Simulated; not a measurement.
# I6PdKRb, r2SCAN: a self-consistent calculation at fixed positions

Program: an electronic-structure code (development build), plane waves with its own PAW datasets. The cell is a crystal's, with a point defect. It was generated, and needn't be a real material.

## Input

Lengths are in Å, energies in eV and positions fractional. Keys for the starting density, mixing and convergence are left out.

```yaml
crystal:
  lattice:
    - [0.011451, 5.704831, 5.714394]
    - [5.699158, 0.030819, 5.695025]
    - [5.734876, 5.721181, -0.0049]
  atoms:
    - { symbol: I, position: [0.802661, 0.25055, 0.175908] }
    - { symbol: I, position: [0.211474, 0.754476, 0.27415] }
    - { symbol: I, position: [0.19195, 0.773058, 0.782676] }
    - { symbol: I, position: [0.816404, 0.233885, 0.745654] }
    - { symbol: I, position: [0.207919, 0.269145, 0.747102] }
    - { symbol: I, position: [0.781449, 0.718795, 0.216765] }
    - { symbol: Pd, position: [0.975251, 0.030756, 0.950269] }
    - { symbol: K, position: [0.22509, 0.261364, 0.244934] }
    - { symbol: Rb, position: [0.759051, 0.785936, 0.708501] }
kpoints:
  mp_grid: { grid: [3, 3, 3], shift: [0.5, 0.5, 0.0] }
magnetization:
  spin_polarized: false
scf:
  occupations: { method: fermi_dirac }
  lower_state_search: "off"
hamiltonian:
  pseudopotentials: { kind: paw }
  xc: r2scan
basis:
  ecutwfc: 500
```

## Result

- Free energy: -56978.1193 eV per cell, -6330.9021 eV per atom (its zero depends on the PAW datasets)
- Energy extrapolated to zero smearing: -56978.0772 eV per cell
- Valence electrons: 138
- k-points at the start of the run: 14
- Spin: not polarised

Electrons near each atom are the smooth valence density's integral over a sphere (radii in Å: I 1.40, Pd 1.40, K 1.40, Rb 1.40). The spheres may overlap, only waves up to 11 Å⁻¹ are summed, and the values aren't ionic charges.

| Atom | Electrons |
|---|---|
| I 1 | 15.13 |
| I 2 | 15.07 |
| I 3 | 15.18 |
| I 4 | 15.60 |
| I 5 | 15.06 |
| I 6 | 15.06 |
| Pd 7 | 17.91 |
| K 8 | 7.78 |
| Rb 9 | 7.44 |

Long-wave Fourier components of the smooth valence density, as its integral over the cell times exp(-iG·r), in electrons:

| h k l | d, Å | Re | Im |
|---|---|---|---|
| 0 0 1 | 6.610 | 23.7 | 6.03 |
| 1 1 1 | 6.602 | 20.8 | 3.94 |
| 1 0 0 | 6.585 | 44.5 | 1.82 |
| 0 1 0 | 6.555 | 16.3 | -3.63 |
| 0 1 1 | 5.711 | 31.1 | 3.93 |
| 1 1 0 | 5.707 | 28.7 | -4.37 |
| 1 0 1 | 5.697 | 29.1 | 17.0 |
| 1 1 2 | 4.050 | -0.53 | 16.9 |
| 1 0 -1 | 4.046 | 5.01 | 0.40 |
| 2 1 1 | 4.037 | 2.50 | 8.26 |
| 1 2 1 | 4.028 | 1.28 | -7.27 |
| 0 1 -1 | 4.027 | -3.10 | -15.5 |
| 1 -1 0 | 4.017 | 1.85 | 7.73 |
| 0 1 2 | 3.454 | -0.01 | 5.92 |

This state isn't known to be the ground state.
